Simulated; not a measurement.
# SnI4, a composed functional: a self-consistent calculation at fixed positions

Program: an electronic-structure code (development build), plane waves with its own PAW datasets. The cell matches entry 1010043 of the Crystallography Open Database, at 1.010 times its volume per atom.

## Input

Lengths are in Å, energies in eV and positions fractional. Keys for the starting density, mixing and convergence are left out.

```yaml
crystal:
  lattice:
    - [6.141024, 0.0, 0.0]
    - [0.0, 6.141024, 0.0]
    - [0.0, 0.0, 6.141024]
  atoms:
    - { symbol: Sn, position: [0.0, 0.0, 0.0] }
    - { symbol: I, position: [0.25, 0.25, 0.25] }
    - { symbol: I, position: [0.75, 0.75, 0.25] }
    - { symbol: I, position: [0.25, 0.75, 0.75] }
    - { symbol: I, position: [0.75, 0.25, 0.75] }
kpoints:
  mp_grid: { grid: [3, 3, 3], shift: [0.0, 0.0, 0.0] }
magnetization:
  spin_polarized: false
scf:
  occupations: { method: gaussian, width: 0.0592 }
  lower_state_search: "off"
hamiltonian:
  pseudopotentials: { kind: paw }
  xc: { exchange: { pbe: 0.26, b88: 0.74 }, correlation: lyp }
basis:
  ecutwfc: 420
```

## Result

- Free energy: -36136.9248 eV per cell, -7227.3850 eV per atom (its zero depends on the PAW datasets)
- Energy extrapolated to zero smearing: -36136.9248 eV per cell
- Valence electrons: 82
- k-points at the start of the run: 4
- Spin: not polarised

Electrons near each atom are the smooth valence density's integral over a sphere (radii in Å: Sn 1.40, I 1.40). The spheres may overlap, only waves up to 11 Å⁻¹ are summed, and the values aren't ionic charges.

| Atom | Electrons |
|---|---|
| Sn 1 | 12.28 |
| I 2 | 15.10 |
| I 3 | 15.10 |
| I 4 | 15.10 |
| I 5 | 15.10 |

Long-wave Fourier components of the smooth valence density, as its integral over the cell times exp(-iG·r), in electrons:

| h k l | d, Å | Re | Im |
|---|---|---|---|
| 0 0 1 | 6.141 | 11.9 | 0.00 |
| 0 1 0 | 6.141 | 11.9 | 0.00 |
| 1 0 0 | 6.141 | 11.9 | 0.00 |
| 0 1 1 | 4.342 | 10.1 | 0.00 |
| 0 1 -1 | 4.342 | 10.1 | 0.00 |
| 1 0 1 | 4.342 | 10.1 | 0.00 |
| 1 0 -1 | 4.342 | 10.1 | 0.00 |
| 1 1 0 | 4.342 | 10.1 | 0.00 |
| 1 -1 0 | 4.342 | 10.1 | 0.00 |
| 1 1 1 | 3.546 | 9.21 | 46.1 |
| 1 1 -1 | 3.546 | 9.21 | -46.1 |
| 1 -1 1 | 3.546 | 9.21 | -46.1 |
| 1 -1 -1 | 3.546 | 9.21 | 46.1 |
| 0 0 2 | 3.071 | -32.9 | 0.00 |

This state isn't known to be the ground state.
